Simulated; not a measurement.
# V2F4, PBE +U: a self-consistent calculation at fixed positions

Program: an electronic-structure code (development build), plane waves with its own PAW datasets. The cell is a known structure type with other elements put in, at an estimated volume. It was generated, and needn't be a real material.

## Input

Lengths are in Å, energies in eV and positions fractional. Keys for the starting density, mixing and convergence are left out.

```yaml
crystal:
  lattice:
    - [4.94940977, 0.0, 0.0]
    - [0.0, 4.94940977, 0.0]
    - [0.0, 0.0, 3.25350281]
  atoms:
    - { symbol: V, position: [0.0, 0.0, 0.0], spin: 3.0 }
    - { symbol: V, position: [0.5, 0.5, 0.5], spin: -3.0 }
    - { symbol: F, position: [0.304, 0.304, 0.0] }
    - { symbol: F, position: [0.696, 0.696, 0.0] }
    - { symbol: F, position: [0.804, 0.196, 0.5] }
    - { symbol: F, position: [0.196, 0.804, 0.5] }
kpoints:
  mp_grid: { grid: [4, 4, 6], shift: [0.0, 0.0, 0.0] }
magnetization:
  spin_polarized: true
scf:
  occupations: { method: gaussian, width: 0.0116 }
hamiltonian:
  pseudopotentials: { kind: paw }
  xc: pbe
  hubbard:
    projectors: all-electron-ortho-atomic
    sites: [{ species: V, l: d, u_eff: 1.89 }]
basis:
  ecutwfc: 420
```

## Result

- Free energy: -9060.8954 eV per cell, -1510.1492 eV per atom (its zero depends on the PAW datasets)
- Energy extrapolated to zero smearing: -9060.8954 eV per cell
- Valence electrons: 54
- k-points at the start of the run: 28
- Spin: collinear
- Total spin moment of the cell: about 0.0 μB

Electrons near each atom are the smooth valence density's integral over a sphere (radii in Å: V 1.40, F 0.96). The spheres may overlap, only waves up to 11 Å⁻¹ are summed, and the values aren't ionic charges. The spin moments are the program's own, from other spheres that don't overlap.

| Atom | Electrons | Spin moment, μB |
|---|---|---|
| V 1 | 12.04 | 2.29 |
| V 2 | 12.04 | -2.29 |
| F 3 | 6.74 | -0.01 |
| F 4 | 6.74 | -0.01 |
| F 5 | 6.74 | 0.01 |
| F 6 | 6.74 | 0.01 |

Long-wave Fourier components of the smooth valence density, as its integral over the cell times exp(-iG·r), in electrons:

| h k l | d, Å | Re | Im |
|---|---|---|---|
| 1 1 0 | 3.500 | 20.9 | 0.00 |
| 1 -1 0 | 3.500 | 20.9 | 0.00 |
| 0 1 1 | 2.719 | 8.72 | 0.00 |
| 0 1 -1 | 2.719 | 8.72 | 0.00 |
| 1 0 1 | 2.719 | 8.72 | 0.00 |
| 1 0 -1 | 2.719 | 8.72 | 0.00 |
| 0 2 0 | 2.475 | -0.56 | 0.00 |
| 2 0 0 | 2.475 | -0.56 | 0.00 |
| 1 1 1 | 2.383 | -16.8 | 0.00 |
| 1 1 -1 | 2.383 | -16.8 | 0.00 |
| 1 -1 1 | 2.383 | 16.8 | 0.00 |
| 1 -1 -1 | 2.383 | 16.8 | 0.00 |
| 1 2 0 | 2.213 | 10.5 | 0.00 |
| 1 -2 0 | 2.213 | -10.5 | 0.00 |

This state isn't known to be the ground state.
